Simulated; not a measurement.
# Cu2Bi2Ba2, r2SCAN: a self-consistent calculation at fixed positions

Program: an electronic-structure code (development build), plane waves with its own PAW datasets. The cell is disordered. It was generated, and needn't be a real material.

## Input

Lengths are in Å, energies in eV and positions fractional. Keys for the starting density, mixing and convergence are left out.

```yaml
crystal:
  lattice:
    - [6.046733, -1.17876, 0.252093]
    - [-0.117106, 4.891531, -3.751044]
    - [1.170564, 1.079051, 5.940588]
  atoms:
    - { symbol: Cu, position: [0.429017, 0.609222, 0.898778] }
    - { symbol: Cu, position: [0.224401, 0.398601, 0.467294] }
    - { symbol: Bi, position: [0.770631, 0.179168, 0.536608] }
    - { symbol: Bi, position: [0.491686, 0.185913, 0.996667] }
    - { symbol: Ba, position: [0.927693, 0.601972, 0.216049] }
    - { symbol: Ba, position: [0.976893, 0.94869, 0.859868] }
kpoints:
  mp_grid: { grid: [3, 4, 4], shift: [0.0, 0.0, 0.0] }
magnetization:
  spin_polarized: false
scf:
  occupations: { method: gaussian, width: 0.1305 }
  lower_state_search: "off"
hamiltonian:
  pseudopotentials: { kind: paw }
  xc: r2scan
basis:
  ecutwfc: 500
```

## Result

- Free energy: -50013.1833 eV per cell, -8335.5305 eV per atom (its zero depends on the PAW datasets)
- Energy extrapolated to zero smearing: -50013.1723 eV per cell
- Valence electrons: 88
- k-points at the start of the run: 26
- Spin: not polarised

Electrons near each atom are the smooth valence density's integral over a sphere (radii in Å: Cu 1.40, Bi 1.40, Ba 1.40). The spheres may overlap, only waves up to 11 Å⁻¹ are summed, and the values aren't ionic charges.

| Atom | Electrons |
|---|---|
| Cu 1 | 18.12 |
| Cu 2 | 18.18 |
| Bi 3 | 12.89 |
| Bi 4 | 12.93 |
| Ba 5 | 7.39 |
| Ba 6 | 7.42 |

Long-wave Fourier components of the smooth valence density, as the integral over the cell of the density times exp(-iG·r), in electrons:

| h k l | d, Å | Re | Im |
|---|---|---|---|
| 1 0 0 | 6.004 | -10.4 | -9.05 |
| 0 1 0 | 5.457 | -16.5 | -15.3 |
| 0 0 1 | 5.447 | 3.02 | 8.39 |
| 0 1 -1 | 5.109 | 9.07 | 14.5 |
| 1 -1 1 | 4.419 | -4.88 | -12.8 |
| 1 -1 0 | 4.312 | 4.74 | 19.7 |
| 1 0 1 | 4.297 | -21.8 | -9.61 |
| 1 0 -1 | 3.814 | -21.6 | 10.1 |
| 1 1 0 | 3.811 | 8.79 | 22.3 |
| 1 1 -1 | 3.516 | 9.15 | -27.0 |
| 0 1 1 | 3.223 | -0.36 | 19.6 |
| 0 2 -1 | 3.014 | -8.80 | -25.1 |
| 0 1 -2 | 3.009 | 2.49 | -8.50 |
| 2 0 0 | 3.002 | 0.73 | 13.3 |

This state isn't known to be the ground state.
